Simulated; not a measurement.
# TbRh2C2, PBE: a self-consistent calculation at fixed positions

Program: an electronic-structure code (development build), plane waves with its own PAW datasets. The cell is a known structure type with other elements put in, at an estimated volume. It was generated, and needn't be a real material.

## Input

Lengths are in Å, energies in eV and positions fractional. Keys for the starting density, mixing and convergence are left out.

```yaml
crystal:
  lattice:
    - [0.0, 3.69705728, 0.0]
    - [3.69705728, 0.0, 0.0]
    - [1.84852864, 1.84852864, -4.56398514]
  atoms:
    - { symbol: Tb, position: [0.0, 0.0, 0.0], spin: 6, spin_axis: [-0.52771, -0.16417, 0.83341] }
    - { symbol: Rh, position: [0.75, 0.25, 0.5], spin: 1, spin_axis: [0.68639, 0.26857, -0.67583] }
    - { symbol: Rh, position: [0.25, 0.75, 0.5], spin: 1, spin_axis: [-0.39413, 0.6795, 0.61882] }
    - { symbol: C, position: [0.38, 0.38, 0.24] }
    - { symbol: C, position: [0.62, 0.62, 0.76] }
kpoints:
  mp_grid: { grid: [5, 5, 4], shift: [0.0, 0.0, 0.0] }
magnetization:
  noncollinear: true
  spin_orbit: false
scf:
  occupations: { method: fermi_dirac }
hamiltonian:
  pseudopotentials: { kind: paw }
  xc: pbe
basis:
  ecutwfc: 420
```

## Result

- Free energy: -23250.5119 eV per cell, -4650.1024 eV per atom (its zero depends on the PAW datasets)
- Energy extrapolated to zero smearing: -23250.4116 eV per cell
- Valence electrons: 61
- k-points at the start of the run: 55
- Spin: spinor wavefunctions
- Total spin moment of the cell: about (-3.1, -1.0, 4.9) μB

Electrons near each atom are the smooth valence density's integral over a sphere (radii in Å: Tb 1.40, Rh 1.40, C 1.06). The spheres may overlap, only waves up to 11 Å⁻¹ are summed, and the values aren't ionic charges. The spin moments are the program's own, under a smooth weight round each atom that overlaps its neighbours', so an atom can show some of a neighbour's spin and they needn't add up to the total.

| Atom | Electrons | Spin moment (x, y, z), μB |
|---|---|---|
| Tb 1 | 16.93 | -2.97, -0.92, 4.70 |
| Rh 2 | 16.77 | -0.01, 0.00, 0.01 |
| Rh 3 | 16.77 | -0.01, 0.00, 0.01 |
| C 4 | 3.61 | 0.01, 0.00, -0.01 |
| C 5 | 3.61 | 0.01, 0.00, -0.01 |

Long-wave Fourier components of the smooth valence density, as its integral over the cell times exp(-iG·r), in electrons:

| h k l | d, Å | Re | Im |
|---|---|---|---|
| 0 0 1 | 4.564 | -12.2 | 0.00 |
| 0 1 0 | 3.427 | 8.91 | 0.00 |
| 0 1 1 | 3.427 | 8.91 | 0.00 |
| 1 0 0 | 3.427 | 8.91 | 0.00 |
| 1 0 1 | 3.427 | 8.91 | 0.00 |
| 1 1 1 | 2.614 | -4.76 | 0.00 |
| 1 -1 0 | 2.614 | -4.76 | 0.00 |
| 0 1 2 | 2.349 | 11.2 | 0.00 |
| 0 1 -1 | 2.349 | 11.2 | 0.00 |
| 1 0 2 | 2.349 | 11.2 | 0.00 |
| 1 0 -1 | 2.349 | 11.2 | 0.00 |
| 0 0 2 | 2.282 | 21.7 | 0.00 |
| 1 1 0 | 2.268 | 25.0 | 0.00 |
| 1 1 2 | 2.268 | 25.0 | 0.00 |

This state isn't known to be the ground state. An open f shell has many self-consistent states, and a run often ends in a higher one.
